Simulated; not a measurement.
# CdC4F6, PBE with spin-orbit coupling: a self-consistent calculation at fixed positions

Program: an electronic-structure code (development build), plane waves with its own PAW datasets. The cell is a known structure type with other elements put in, then strained and with its atoms displaced. It was generated, and needn't be a real material.

## Input

Lengths are in Å, energies in eV and positions fractional. Keys for the starting density, mixing and convergence are left out.

```yaml
crystal:
  lattice:
    - [4.659157, -0.020565, 0.022966]
    - [-1.612888, 5.85297, 0.063034]
    - [-1.95324, -2.412931, 5.338654]
  atoms:
    - { symbol: Cd, position: [0.992297, 0.998802, 0.995019] }
    - { symbol: C, position: [0.209304, 0.128556, 0.806428] }
    - { symbol: C, position: [0.800973, 0.877341, 0.196199] }
    - { symbol: F, position: [0.380656, 0.007331, 0.736262] }
    - { symbol: F, position: [0.619339, 0.987181, 0.25536] }
    - { symbol: C, position: [0.196086, 0.322682, 0.744605] }
    - { symbol: C, position: [0.803573, 0.667729, 0.257128] }
    - { symbol: F, position: [0.329348, 0.411766, 0.609588] }
    - { symbol: F, position: [0.666289, 0.589061, 0.378566] }
    - { symbol: F, position: [0.031509, 0.460267, 0.781787] }
    - { symbol: F, position: [0.967069, 0.544587, 0.215937] }
kpoints:
  mp_grid: { grid: [5, 4, 4], shift: [0.5, 0.0, 0.5] }
magnetization:
  noncollinear: true
  spin_orbit: true
scf:
  occupations: { method: cold, width: 0.0406 }
hamiltonian:
  pseudopotentials: { kind: paw_fr }
  xc: pbe
basis:
  ecutwfc: 420
```

## Result

- Free energy: -14101.5589 eV per cell, -1281.9599 eV per atom (its zero depends on the PAW datasets)
- Energy extrapolated to zero smearing: -14101.5589 eV per cell
- Valence electrons: 78
- k-points at the start of the run: 40
- Spin: spinor wavefunctions, with every site's spin moment under 0.01 μB

Electrons near each atom are the smooth valence density's integral over a sphere (radii in Å: Cd 1.40, C 1.06, F 0.96). The spheres may overlap, only waves up to 11 Å⁻¹ are summed, and the values aren't ionic charges.

| Atom | Electrons |
|---|---|
| Cd 1 | 19.24 |
| C 2 | 5.02 |
| C 3 | 5.01 |
| F 4 | 6.89 |
| F 5 | 6.92 |
| C 6 | 5.54 |
| C 7 | 6.17 |
| F 8 | 6.86 |
| F 9 | 6.98 |
| F 10 | 6.90 |
| F 11 | 6.99 |

Long-wave Fourier components of the smooth valence density, as its integral over the cell times exp(-iG·r), in electrons:

| h k l | d, Å | Re | Im |
|---|---|---|---|
| 0 0 1 | 5.377 | 11.6 | 0.17 |
| 0 1 0 | 5.355 | 8.58 | 0.39 |
| 0 1 -1 | 4.904 | 5.01 | -0.48 |
| 1 0 -1 | 4.204 | -4.38 | 0.65 |
| 1 -1 0 | 4.112 | 16.5 | 0.57 |
| 1 0 0 | 4.074 | 16.4 | 0.66 |
| 1 -1 -1 | 3.464 | 8.89 | 0.53 |
| 0 1 1 | 3.205 | 34.1 | 0.90 |
| 1 1 -1 | 3.169 | 8.02 | 0.46 |
| 1 -1 1 | 3.099 | 4.93 | 0.34 |
| 0 1 -2 | 2.918 | 13.0 | -0.87 |
| 0 2 -1 | 2.907 | 20.1 | -0.29 |
| 1 0 -2 | 2.862 | 14.7 | -1.01 |
| 1 -2 0 | 2.797 | 4.05 | 0.97 |

This state isn't known to be the ground state.
